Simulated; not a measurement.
# CsH, a composed functional with spin-orbit coupling: a self-consistent calculation at fixed positions

Program: an electronic-structure code (development build), plane waves with its own PAW datasets. The cell matches entry 9008622 of the Crystallography Open Database, at 1.037 times its volume per atom.

## Input

Lengths are in Å, energies in eV and positions fractional. Keys for the starting density, mixing and convergence are left out.

```yaml
crystal:
  lattice:
    - [0.0, 3.22715, 3.22715]
    - [3.22715, 0.0, 3.22715]
    - [3.22715, 3.22715, 0.0]
  atoms:
    - { symbol: Cs, position: [0.0, 0.0, 0.0] }
    - { symbol: H, position: [0.5, 0.5, 0.5] }
kpoints:
  mp_grid: { grid: [3, 3, 3], shift: [0, 0, 0] }
magnetization:
  noncollinear: true
  spin_orbit: true
scf:
  occupations: { method: fermi_dirac, width: 0.0276 }
hamiltonian:
  pseudopotentials: { kind: paw_fr }
  xc:
    exchange: pbe
    correlation: pbe
    exx: { coeff: 0.442, omega: 0.324 }
basis:
  ecutwfc: 420
```

## Result

The hybrid ran on the mesh above. Its free energy and density were then corrected to a 5×5×5 mesh, by adding the change that a PBE run showed between the two meshes.

- Free energy: -5689.4063 eV per cell, -2844.7031 eV per atom (its zero depends on the PAW datasets)
- Valence electrons: 10
- k-points at the start of the run: 4
- Spin: spinor wavefunctions, with every site's spin moment under 0.01 μB

Electrons near each atom are the smooth valence density's integral over a sphere (radii in Å: Cs 1.40, H 0.66). The spheres may overlap, only waves up to 11 Å⁻¹ are summed, and the values aren't ionic charges.

| Atom | Electrons |
|---|---|
| Cs 1 | 6.69 |
| H 2 | 0.59 |

Long-wave Fourier components of the smooth valence density, as its integral over the cell times exp(-iG·r), in electrons:

| h k l | d, Å | Re | Im |
|---|---|---|---|
| 0 0 1 | 3.726 | 3.26 | 0.00 |
| 0 1 0 | 3.726 | 3.26 | 0.00 |
| 1 0 0 | 3.726 | 3.26 | 0.00 |
| 1 1 1 | 3.726 | 3.26 | 0.00 |
| 0 1 1 | 3.227 | 4.41 | 0.00 |
| 1 0 1 | 3.227 | 4.41 | 0.00 |
| 1 1 0 | 3.227 | 4.41 | 0.00 |
| 1 2 1 | 2.282 | 1.86 | 0.00 |
| 2 1 1 | 2.282 | 1.86 | 0.00 |
| 0 1 -1 | 2.282 | 1.86 | 0.00 |
| 1 0 -1 | 2.282 | 1.86 | 0.00 |
| 1 1 2 | 2.282 | 1.86 | 0.00 |
| 1 -1 0 | 2.282 | 1.86 | 0.00 |
| 0 1 2 | 1.946 | 0.10 | 0.00 |

This state isn't known to be the ground state.
